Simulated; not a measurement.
# Ti2N2Br2, PBE: a self-consistent calculation at fixed positions

Program: an electronic-structure code (development build), plane waves with its own PAW datasets. The cell is strained, with displaced atoms. It was generated, and needn't be a real material.

## Input

Lengths are in Å, energies in eV and positions fractional. Keys for the starting density, mixing and convergence are left out.

```yaml
crystal:
  lattice:
    - [3.825718, 0.004404, -0.115907]
    - [0.003755, 3.369708, -0.02543]
    - [-0.245922, -0.063266, 8.313457]
  atoms:
    - { symbol: Ti, position: [0.995678, 0.486236, 0.099074] }
    - { symbol: Ti, position: [0.494534, 0.992502, 0.93885] }
    - { symbol: "N", position: [0.005018, 0.004071, 0.940639] }
    - { symbol: "N", position: [0.508411, 0.483699, 0.063168] }
    - { symbol: Br, position: [0.017819, 0.016215, 0.329373] }
    - { symbol: Br, position: [0.49503, 0.466671, 0.685563] }
kpoints:
  mp_grid: { grid: [5, 5, 2], shift: [0.5, 0.0, 0.0] }
magnetization:
  spin_polarized: false
scf:
  occupations: { method: fermi_dirac }
  lower_state_search: "off"
hamiltonian:
  pseudopotentials: { kind: paw }
  xc: pbe
basis:
  ecutwfc: 420
```

## Result

- Free energy: -11341.2019 eV per cell, -1890.2003 eV per atom (its zero depends on the PAW datasets)
- Energy extrapolated to zero smearing: -11341.1990 eV per cell
- Valence electrons: 48
- k-points at the start of the run: 26
- Spin: not polarised

Electrons near each atom are the smooth valence density's integral over a sphere (radii in Å: Ti 1.40, N 1.02, Br 1.40). The spheres may overlap, only waves up to 11 Å⁻¹ are summed, and the values aren't ionic charges.

| Atom | Electrons |
|---|---|
| Ti 1 | 11.66 |
| Ti 2 | 11.93 |
| N 3 | 4.99 |
| N 4 | 5.11 |
| Br 5 | 6.13 |
| Br 6 | 6.06 |

Long-wave Fourier components of the smooth valence density, as the integral over the cell of the density times exp(-iG·r), in electrons:

| h k l | d, Å | Re | Im |
|---|---|---|---|
| 0 0 1 | 8.302 | 22.5 | -2.08 |
| 0 0 2 | 4.151 | 9.69 | -1.92 |
| 1 0 0 | 3.821 | -0.03 | -0.52 |
| 1 0 -1 | 3.552 | -1.30 | 11.7 |
| 1 0 1 | 3.394 | -1.03 | -10.7 |
| 0 1 0 | 3.369 | 0.08 | -1.89 |
| 0 1 -1 | 3.139 | 0.95 | -4.50 |
| 0 1 1 | 3.106 | 0.33 | 4.04 |
| 1 0 -2 | 2.899 | -3.07 | 2.97 |
| 0 0 3 | 2.767 | 8.21 | -1.06 |
| 1 0 2 | 2.731 | -1.55 | -2.87 |
| 0 1 -2 | 2.635 | 4.04 | -18.0 |
| 0 1 2 | 2.597 | 1.89 | 18.1 |
| 1 1 0 | 2.529 | -2.72 | -1.21 |

This state isn't known to be the ground state.
